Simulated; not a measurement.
# Fe2O8H2Dy2, a composed functional: a self-consistent calculation at fixed positions

Program: an electronic-structure code (development build), plane waves with its own PAW datasets. The cell is a stack of two films. It was generated, and needn't be a real material.

## Input

Lengths are in Å, energies in eV and positions fractional. Keys for the starting density, mixing and convergence are left out.

```yaml
crystal:
  lattice:
    - [5.094678, 0.027722, -0.019316]
    - [-0.026474, -4.918436, -0.065253]
    - [-0.024697, 0.087361, 6.497984]
  atoms:
    - { symbol: Fe, position: [0.820858, 0.042975, 0.220334] }
    - { symbol: Fe, position: [0.283332, 0.567178, 0.171428] }
    - { symbol: O, position: [0.970279, 0.448511, 0.275086] }
    - { symbol: O, position: [0.134894, 0.917038, 0.118962] }
    - { symbol: O, position: [0.642553, 0.718082, 0.067981] }
    - { symbol: O, position: [0.508859, 0.178595, 0.274809] }
    - { symbol: H, position: [0.791388, 0.617131, 0.194296] }
    - { symbol: H, position: [0.325378, 0.115239, 0.200818] }
    - { symbol: Dy, position: [0.761418, 0.118613, 0.572602] }
    - { symbol: Dy, position: [0.271888, 0.636908, 0.825512] }
    - { symbol: O, position: [0.105741, 0.425511, 0.563386] }
    - { symbol: O, position: [0.455171, 0.837727, 0.578026] }
    - { symbol: O, position: [0.956496, 0.886873, 0.840684] }
    - { symbol: O, position: [0.574635, 0.331459, 0.833553] }
kpoints:
  mp_grid: { grid: [4, 4, 3], shift: [0.0, 0.0, 0.5] }
magnetization:
  spin_polarized: false
scf:
  occupations: { method: gaussian, width: 0.0184 }
  lower_state_search: standard
hamiltonian:
  pseudopotentials: { kind: paw }
  xc: { exchange: r2scan, correlation: pbesol }
basis:
  ecutwfc: 500
```

## Result

- Free energy: -34812.5221 eV per cell, -2486.6087 eV per atom (its zero depends on the PAW datasets)
- Energy extrapolated to zero smearing: -34812.5219 eV per cell
- Valence electrons: 122
- k-points at the start of the run: 26
- Spin: not polarised

Electrons near each atom are the smooth valence density's integral over a sphere (radii in Å: Fe 1.40, O 0.95, H 0.66, Dy 1.40). The spheres may overlap, only waves up to 11 Å⁻¹ are summed, and the values aren't ionic charges.

| Atom | Electrons |
|---|---|
| Fe 1 | 16.52 |
| Fe 2 | 16.10 |
| O 3 | 5.61 |
| O 4 | 5.68 |
| O 5 | 5.66 |
| O 6 | 5.85 |
| H 7 | 0.71 |
| H 8 | 0.84 |
| Dy 9 | 18.07 |
| Dy 10 | 18.32 |
| O 11 | 5.54 |
| O 12 | 5.65 |
| O 13 | 5.59 |
| O 14 | 5.57 |

Long-wave Fourier components of the smooth valence density, as its integral over the cell times exp(-iG·r), in electrons:

| h k l | d, Å | Re | Im |
|---|---|---|---|
| 0 0 1 | 6.496 | 5.59 | -8.00 |
| 1 0 0 | 5.094 | 1.15 | -0.28 |
| 0 1 0 | 4.917 | 2.36 | 5.72 |
| 1 0 -1 | 4.024 | -7.54 | -11.2 |
| 1 0 1 | 3.994 | 4.39 | -22.7 |
| 0 1 -1 | 3.972 | -5.48 | 26.3 |
| 0 1 1 | 3.871 | -18.7 | 15.9 |
| 1 -1 0 | 3.557 | -20.9 | 39.0 |
| 1 1 0 | 3.519 | 32.0 | 35.5 |
| 0 0 2 | 3.248 | -21.8 | -18.7 |
| 1 -1 1 | 3.139 | 19.6 | -13.9 |
| 1 1 -1 | 3.126 | 8.66 | -5.08 |
| 1 -1 -1 | 3.102 | 10.7 | -2.70 |
| 1 1 1 | 3.063 | 12.9 | 11.1 |

This state isn't known to be the ground state.
